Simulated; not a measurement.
# F6KRb2Bi, r2SCAN: a self-consistent calculation at fixed positions

Program: an electronic-structure code (development build), plane waves with its own PAW datasets. The cell is strained, with displaced atoms. It was generated, and needn't be a real material.

## Input

Lengths are in Å, energies in eV and positions fractional. Keys for the starting density, mixing and convergence are left out.

```yaml
crystal:
  lattice:
    - [-0.114595, 4.840969, 4.803454]
    - [4.74283, -0.052839, 4.741698]
    - [4.730722, 4.767105, -0.040731]
  atoms:
    - { symbol: F, position: [0.764108, 0.217849, 0.25974] }
    - { symbol: F, position: [0.27318, 0.749022, 0.225774] }
    - { symbol: F, position: [0.246459, 0.733682, 0.769769] }
    - { symbol: F, position: [0.772243, 0.27196, 0.735261] }
    - { symbol: F, position: [0.221905, 0.241828, 0.769459] }
    - { symbol: F, position: [0.766125, 0.771517, 0.233851] }
    - { symbol: K, position: [0.471572, 0.517892, 0.470634] }
    - { symbol: Rb, position: [0.271195, 0.247837, 0.243982] }
    - { symbol: Rb, position: [0.75802, 0.748124, 0.724524] }
    - { symbol: Bi, position: [0.997842, 0.981903, 0.019262] }
kpoints:
  mp_grid: { grid: [3, 3, 3], shift: [0.5, 0.0, 0.0] }
magnetization:
  spin_polarized: false
scf:
  occupations: { method: cold, width: 0.2725 }
  lower_state_search: "off"
hamiltonian:
  pseudopotentials: { kind: paw }
  xc: r2scan
basis:
  ecutwfc: 500
```

## Result

- Free energy: -25377.8319 eV per cell, -2537.7832 eV per atom (its zero depends on the PAW datasets)
- Energy extrapolated to zero smearing: -25377.8319 eV per cell
- Valence electrons: 84
- k-points at the start of the run: 14
- Spin: not polarised

Electrons near each atom are the smooth valence density's integral over a sphere (radii in Å: F 0.96, K 1.40, Rb 1.40, Bi 1.40). The spheres may overlap, only waves up to 11 Å⁻¹ are summed, and the values aren't ionic charges.

| Atom | Electrons |
|---|---|
| F 1 | 6.70 |
| F 2 | 6.72 |
| F 3 | 6.69 |
| F 4 | 6.67 |
| F 5 | 6.70 |
| F 6 | 6.73 |
| K 7 | 8.00 |
| Rb 8 | 7.42 |
| Rb 9 | 7.42 |
| Bi 10 | 12.53 |

Long-wave Fourier components of the smooth valence density, as its integral over the cell times exp(-iG·r), in electrons:

| h k l | d, Å | Re | Im |
|---|---|---|---|
| 1 0 0 | 5.645 | 6.56 | -1.06 |
| 0 1 0 | 5.549 | 5.30 | 2.15 |
| 0 0 1 | 5.532 | 5.92 | -2.66 |
| 1 1 1 | 5.469 | 9.24 | -1.80 |
| 1 0 1 | 4.829 | 17.8 | 0.13 |
| 1 1 0 | 4.792 | 18.3 | 1.70 |
| 0 1 1 | 4.792 | 18.4 | -1.71 |
| 1 -1 0 | 3.447 | 12.3 | 3.77 |
| 1 0 -1 | 3.425 | 12.1 | -5.11 |
| 2 1 1 | 3.408 | 12.4 | 4.16 |
| 0 1 -1 | 3.395 | 11.7 | 5.02 |
| 1 1 2 | 3.358 | 11.4 | 2.54 |
| 1 2 1 | 3.353 | 12.0 | -1.10 |
| 2 0 1 | 2.938 | 6.95 | -3.38 |

This state isn't known to be the ground state.
